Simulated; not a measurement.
# Hg4Se4Cl4Cu4, r2SCAN: a self-consistent calculation at fixed positions

Program: an electronic-structure code (development build), plane waves with its own PAW datasets. The cell is a known structure type with other elements put in, then strained and with its atoms displaced. It was generated, and needn't be a real material.

## Input

Lengths are in Å, energies in eV and positions fractional. Keys for the starting density, mixing and convergence are left out.

```yaml
crystal:
  lattice:
    - [10.182276, 0.073704, 0.129657]
    - [0.066014, 9.036901, -0.091123]
    - [0.053814, -0.042226, 4.132362]
  atoms:
    - { symbol: Hg, position: [0.24681, 0.725395, 0.478535] }
    - { symbol: Hg, position: [0.773395, 0.253008, 0.475843] }
    - { symbol: Se, position: [0.007994, 0.753537, 0.502447] }
    - { symbol: Se, position: [0.983359, 0.27695, 0.498572] }
    - { symbol: Se, position: [0.50808, 0.253004, 0.477358] }
    - { symbol: Se, position: [0.493463, 0.75375, 0.520023] }
    - { symbol: Hg, position: [0.496727, 0.48268, 0.511707] }
    - { symbol: Hg, position: [0.007954, 0.506517, 0.484766] }
    - { symbol: Cl, position: [0.244815, 0.054693, 0.002673] }
    - { symbol: Cl, position: [0.77687, 0.958797, 0.967278] }
    - { symbol: Cl, position: [0.243851, 0.491778, 0.945931] }
    - { symbol: Cl, position: [0.771109, 0.506597, 0.028049] }
    - { symbol: Cu, position: [0.072061, 0.313895, 0.034593] }
    - { symbol: Cu, position: [0.918307, 0.689613, 0.980991] }
    - { symbol: Cu, position: [0.57444, 0.702057, 0.044035] }
    - { symbol: Cu, position: [0.424335, 0.293105, 0.009508] }
kpoints:
  mp_grid: { grid: [2, 2, 4], shift: [0.0, 0.5, 0.5] }
magnetization:
  spin_polarized: false
scf:
  occupations: { method: cold, width: 0.1428 }
  lower_state_search: "off"
hamiltonian:
  pseudopotentials: { kind: paw }
  xc: r2scan
basis:
  ecutwfc: 500
```

## Result

- Free energy: -108082.4503 eV per cell, -6755.1531 eV per atom (its zero depends on the PAW datasets)
- Energy extrapolated to zero smearing: -108082.4503 eV per cell
- Valence electrons: 248
- k-points at the start of the run: 8
- Spin: not polarised

Electrons near each atom are the smooth valence density's integral over a sphere (radii in Å: Hg 1.40, Se 1.40, Cl 1.28, Cu 1.40). The spheres may overlap, only waves up to 11 Å⁻¹ are summed, and the values aren't ionic charges.

| Atom | Electrons |
|---|---|
| Hg 1 | 18.62 |
| Hg 2 | 18.76 |
| Se 3 | 15.51 |
| Se 4 | 16.26 |
| Se 5 | 15.81 |
| Se 6 | 15.34 |
| Hg 7 | 19.09 |
| Hg 8 | 19.29 |
| Cl 9 | 6.13 |
| Cl 10 | 6.13 |
| Cl 11 | 6.26 |
| Cl 12 | 6.28 |
| Cu 13 | 18.76 |
| Cu 14 | 18.71 |
| Cu 15 | 18.59 |
| Cu 16 | 18.66 |

Long-wave Fourier components of the smooth valence density, as its integral over the cell times exp(-iG·r), in electrons:

| h k l | d, Å | Re | Im |
|---|---|---|---|
| 1 0 0 | 10.179 | 5.36 | 0.14 |
| 0 1 0 | 9.035 | -67.4 | -1.87 |
| 1 1 0 | 6.808 | -1.36 | 3.68 |
| 1 -1 0 | 6.707 | -9.12 | 2.38 |
| 2 0 0 | 5.089 | 72.9 | 8.23 |
| 0 2 0 | 4.517 | -84.2 | 3.01 |
| 2 1 0 | 4.463 | -36.2 | -0.84 |
| 2 -1 0 | 4.406 | -49.7 | 2.98 |
| 1 2 0 | 4.152 | 12.3 | -1.49 |
| 0 0 1 | 4.131 | -28.4 | -10.2 |
| 1 -2 0 | 4.106 | -3.96 | -3.39 |
| 1 0 1 | 3.863 | -0.18 | 1.92 |
| 1 0 -1 | 3.793 | -1.65 | 0.19 |
| 0 1 -1 | 3.786 | 18.1 | -2.91 |

This state isn't known to be the ground state.
